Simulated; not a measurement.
# As2K4Be, PBE: a self-consistent calculation at fixed positions

Program: an electronic-structure code (development build), plane waves with its own PAW datasets. The cell is a known structure type with other elements put in, then strained and with its atoms displaced. It was generated, and needn't be a real material.

## Input

Lengths are in Å, energies in eV and positions fractional. Keys for the starting density, mixing and convergence are left out.

```yaml
crystal:
  lattice:
    - [5.67426, 0.133548, 0.020483]
    - [-2.721473, 4.7797, 0.13142]
    - [-0.046396, -2.985751, 8.238353]
  atoms:
    - { symbol: As, position: [0.109792, 0.187123, 0.248998] }
    - { symbol: As, position: [0.931443, 0.84234, 0.768047] }
    - { symbol: K, position: [0.37635, 0.755957, 0.12264] }
    - { symbol: K, position: [0.592503, 0.230559, 0.854191] }
    - { symbol: K, position: [0.216697, 0.411217, 0.635104] }
    - { symbol: K, position: [0.782972, 0.576677, 0.361077] }
    - { symbol: Be, position: [0.96596, 0.006243, 0.002546] }
kpoints:
  mp_grid: { grid: [4, 4, 2], shift: [0.5, 0.5, 0.5] }
magnetization:
  spin_polarized: false
scf:
  occupations: { method: fermi_dirac }
  lower_state_search: "off"
hamiltonian:
  pseudopotentials: { kind: paw }
  xc: pbe
basis:
  ecutwfc: 420
```

## Result

- Free energy: -15958.8020 eV per cell, -2279.8289 eV per atom (its zero depends on the PAW datasets)
- Energy extrapolated to zero smearing: -15958.8018 eV per cell
- Valence electrons: 68
- k-points at the start of the run: 16
- Spin: not polarised

Electrons near each atom are the smooth valence density's integral over a sphere (radii in Å: As 1.40, K 1.40, Be 1.31). The spheres may overlap, only waves up to 11 Å⁻¹ are summed, and the values aren't ionic charges.

| Atom | Electrons |
|---|---|
| As 1 | 14.11 |
| As 2 | 14.17 |
| K 3 | 7.85 |
| K 4 | 7.86 |
| K 5 | 7.85 |
| K 6 | 7.84 |
| Be 7 | 2.21 |

Long-wave Fourier components of the smooth valence density, as its integral over the cell times exp(-iG·r), in electrons:

| h k l | d, Å | Re | Im |
|---|---|---|---|
| 0 0 1 | 8.322 | 3.62 | 0.50 |
| 1 0 0 | 4.931 | 15.3 | -3.62 |
| 1 -1 0 | 4.729 | 18.2 | -1.17 |
| 0 1 -1 | 4.697 | 17.7 | -0.59 |
| 0 1 0 | 4.601 | 2.45 | -1.52 |
| 1 0 -1 | 4.583 | 3.45 | -0.78 |
| 1 -1 1 | 4.439 | 3.75 | -0.54 |
| 0 0 2 | 4.161 | -26.5 | 2.34 |
| 1 0 1 | 3.968 | -14.9 | 0.25 |
| 1 -1 -1 | 3.848 | -15.4 | -0.10 |
| 0 1 -2 | 3.719 | -11.9 | 1.20 |
| 0 1 1 | 3.580 | 1.89 | 4.37 |
| 1 0 -2 | 3.471 | 2.29 | -0.13 |
| 1 -1 2 | 3.416 | 2.23 | 4.31 |

This state isn't known to be the ground state.
